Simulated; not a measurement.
# Sr3Sb3ZrInAu2, r2SCAN: a self-consistent calculation at fixed positions

Program: an electronic-structure code (development build), plane waves with its own PAW datasets. The cell is a stack of two films. It was generated, and needn't be a real material.

## Input

Lengths are in Å, energies in eV and positions fractional. Keys for the starting density, mixing and convergence are left out.

```yaml
crystal:
  lattice:
    - [4.60842, 0.067332, -0.067715]
    - [-0.067332, -4.595813, -0.003513]
    - [-0.193833, 0.010056, 13.206863]
  atoms:
    - { symbol: Sr, position: [0.317885, 0.830515, 0.116041] }
    - { symbol: Sr, position: [0.798884, 0.324728, 0.347299] }
    - { symbol: Sr, position: [0.314198, 0.818232, 0.581519] }
    - { symbol: Sb, position: [0.78918, 0.360579, 0.111619] }
    - { symbol: Sb, position: [0.309083, 0.836646, 0.357654] }
    - { symbol: Sb, position: [0.798562, 0.326763, 0.58362] }
    - { symbol: Zr, position: [0.39262, 0.623987, 0.787801] }
    - { symbol: In, position: [0.874696, 0.112731, 0.787967] }
    - { symbol: Au, position: [0.861676, 0.600354, 0.918208] }
    - { symbol: Au, position: [0.391562, 0.134821, 0.920161] }
kpoints:
  mp_grid: { grid: [4, 4, 2], shift: [0.5, 0.0, 0.5] }
magnetization:
  spin_polarized: false
scf:
  occupations: { method: cold, width: 0.0459 }
  lower_state_search: "off"
hamiltonian:
  pseudopotentials: { kind: paw }
  xc: r2scan
basis:
  ecutwfc: 500
```

## Result

- Free energy: -66301.2704 eV per cell, -6630.1270 eV per atom (its zero depends on the PAW datasets)
- Energy extrapolated to zero smearing: -66301.2689 eV per cell
- Valence electrons: 138
- k-points at the start of the run: 16
- Spin: not polarised

Electrons near each atom are the smooth valence density's integral over a sphere (radii in Å: Sr 1.40, Sb 1.40, Zr 1.40, In 1.40, Au 1.40). The spheres may overlap, only waves up to 11 Å⁻¹ are summed, and the values aren't ionic charges.

| Atom | Electrons |
|---|---|
| Sr 1 | 8.10 |
| Sr 2 | 8.09 |
| Sr 3 | 8.19 |
| Sb 4 | 13.22 |
| Sb 5 | 13.27 |
| Sb 6 | 13.20 |
| Zr 7 | 9.93 |
| In 8 | 11.51 |
| Au 9 | 17.90 |
| Au 10 | 17.87 |

Long-wave Fourier components of the smooth valence density, as its integral over the cell times exp(-iG·r), in electrons:

| h k l | d, Å | Re | Im |
|---|---|---|---|
| 0 0 1 | 13.203 | 20.8 | 18.4 |
| 0 0 2 | 6.601 | 7.28 | 19.9 |
| 1 0 0 | 4.605 | -2.90 | 9.49 |
| 0 1 0 | 4.594 | -4.39 | -6.15 |
| 0 0 3 | 4.401 | -3.64 | 12.3 |
| 1 0 -1 | 4.389 | 4.67 | 3.35 |
| 0 1 -1 | 4.342 | -9.34 | -3.43 |
| 0 1 1 | 4.336 | 0.34 | -4.56 |
| 1 0 1 | 4.309 | -6.25 | 6.84 |
| 1 0 -2 | 3.830 | -11.9 | 6.92 |
| 0 1 -2 | 3.775 | 3.95 | -11.5 |
| 0 1 2 | 3.767 | -12.9 | 4.21 |
| 1 0 2 | 3.726 | 9.94 | -1.49 |
| 1 -1 0 | 3.301 | -42.8 | -19.7 |

This state isn't known to be the ground state.
